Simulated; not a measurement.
# Sb2La2, HSE06: a self-consistent calculation at fixed positions

Program: an electronic-structure code (development build), plane waves with its own PAW datasets. The cell is a known structure type with other elements put in, at an estimated volume. It was generated, and needn't be a real material.

## Input

Lengths are in Å, energies in eV and positions fractional. Keys for the starting density, mixing and convergence are left out.

```yaml
crystal:
  lattice:
    - [2.336011, 4.046085, 0.0]
    - [-2.336011, 4.046085, 0.0]
    - [0.0, 0.0, 6.571449]
  atoms:
    - { symbol: Sb, position: [0.3333, 0.3334, 0.25] }
    - { symbol: Sb, position: [0.6666, 0.6667, 0.75] }
    - { symbol: La, position: [0.0, 0.0, 0.0] }
    - { symbol: La, position: [0.0, 0.0, 0.5] }
kpoints:
  mp_grid: { grid: [3, 3, 2], shift: [0, 0, 0] }
magnetization:
  spin_polarized: false
scf:
  occupations: { method: fermi_dirac }
hamiltonian:
  pseudopotentials: { kind: paw }
  xc: hse06
basis:
  ecutwfc: 420
```

## Result

The hybrid ran on the mesh above. Its free energy and density were then corrected to a 5×5×3 mesh, by adding the change that a PBE run showed between the two meshes.

- Free energy: -25490.1466 eV per cell, -6372.5367 eV per atom (its zero depends on the PAW datasets)
- Valence electrons: 52
- k-points at the start of the run: 8
- Spin: not polarised

Electrons near each atom are the smooth valence density's integral over a sphere (radii in Å: Sb 1.40, La 1.40). The spheres may overlap, only waves up to 11 Å⁻¹ are summed, and the values aren't ionic charges.

| Atom | Electrons |
|---|---|
| Sb 1 | 13.35 |
| Sb 2 | 13.35 |
| La 3 | 8.26 |
| La 4 | 8.26 |

Long-wave Fourier components of the smooth valence density, as its integral over the cell times exp(-iG·r), in electrons:

| h k l | d, Å | Re | Im |
|---|---|---|---|
| 0 1 0 | 4.046 | 0.86 | 0.00 |
| 1 0 0 | 4.046 | 0.86 | 0.00 |
| 1 1 0 | 4.046 | 0.87 | 0.00 |
| 0 1 1 | 3.445 | -17.2 | 0.01 |
| 0 1 -1 | 3.445 | 17.2 | -0.01 |
| 1 0 1 | 3.445 | -17.2 | -0.01 |
| 1 0 -1 | 3.445 | 17.2 | 0.01 |
| 1 1 1 | 3.445 | 17.2 | 0.00 |
| 1 1 -1 | 3.445 | -17.2 | 0.00 |
| 0 0 2 | 3.286 | -10.1 | 0.00 |
| 0 1 2 | 2.551 | 13.4 | 0.00 |
| 0 1 -2 | 2.551 | 13.4 | 0.00 |
| 1 0 2 | 2.551 | 13.4 | 0.00 |
| 1 0 -2 | 2.551 | 13.4 | 0.00 |

This state isn't known to be the ground state.
